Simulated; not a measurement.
# AgNMn3, PBE: a self-consistent calculation at fixed positions

Program: an electronic-structure code (development build), plane waves with its own PAW datasets. The cell is strained, with displaced atoms. It was generated, and needn't be a real material.

## Input

Lengths are in Å, energies in eV and positions fractional. Keys for the starting density, mixing and convergence are left out.

```yaml
crystal:
  lattice:
    - [4.10113, -0.042716, 0.113439]
    - [-0.042716, 3.981744, 0.045443]
    - [0.113439, 0.045443, 4.156132]
  atoms:
    - { symbol: Ag, position: [0.030448, 0.998629, 0.012635] }
    - { symbol: "N", position: [0.485524, 0.493864, 0.502984] }
    - { symbol: Mn, position: [0.004753, 0.500011, 0.515286] }
    - { symbol: Mn, position: [0.519404, 0.98946, 0.497403] }
    - { symbol: Mn, position: [0.501101, 0.511081, 0.98467] }
kpoints:
  mp_grid: { grid: [5, 5, 4], shift: [0.5, 0.0, 0.5] }
magnetization:
  spin_polarized: false
scf:
  occupations: { method: fermi_dirac }
  lower_state_search: "off"
hamiltonian:
  pseudopotentials: { kind: paw }
  xc: pbe
basis:
  ecutwfc: 420
```

## Result

- Free energy: -19669.0558 eV per cell, -3933.8112 eV per atom (its zero depends on the PAW datasets)
- Energy extrapolated to zero smearing: -19668.8843 eV per cell
- Valence electrons: 69
- k-points at the start of the run: 50
- Spin: not polarised

Electrons near each atom are the smooth valence density's integral over a sphere (radii in Å: Ag 1.40, N 1.02, Mn 1.40). The spheres may overlap, only waves up to 11 Å⁻¹ are summed, and the values aren't ionic charges.

| Atom | Electrons |
|---|---|
| Ag 1 | 18.12 |
| N 2 | 4.95 |
| Mn 3 | 14.52 |
| Mn 4 | 14.63 |
| Mn 5 | 14.48 |

Long-wave Fourier components of the smooth valence density, as its integral over the cell times exp(-iG·r), in electrons:

| h k l | d, Å | Re | Im |
|---|---|---|---|
| 0 0 1 | 4.151 | -1.04 | 1.04 |
| 1 0 0 | 4.096 | -1.16 | -2.03 |
| 0 1 0 | 3.980 | -0.97 | 1.62 |
| 1 0 1 | 2.999 | 5.12 | -3.86 |
| 0 1 1 | 2.907 | 5.31 | -2.92 |
| 1 -1 0 | 2.886 | 5.23 | 0.59 |
| 0 1 -1 | 2.840 | 5.28 | 3.38 |
| 1 0 -1 | 2.838 | 5.11 | -1.99 |
| 1 1 0 | 2.824 | 4.94 | -1.68 |
| 1 1 1 | 2.396 | 33.7 | -4.26 |
| 1 -1 1 | 2.395 | 33.3 | -4.16 |
| 1 -1 -1 | 2.345 | 33.2 | -2.89 |
| 1 1 -1 | 2.277 | 32.4 | -2.90 |
| 0 0 2 | 2.075 | 33.8 | -1.18 |

This state isn't known to be the ground state.
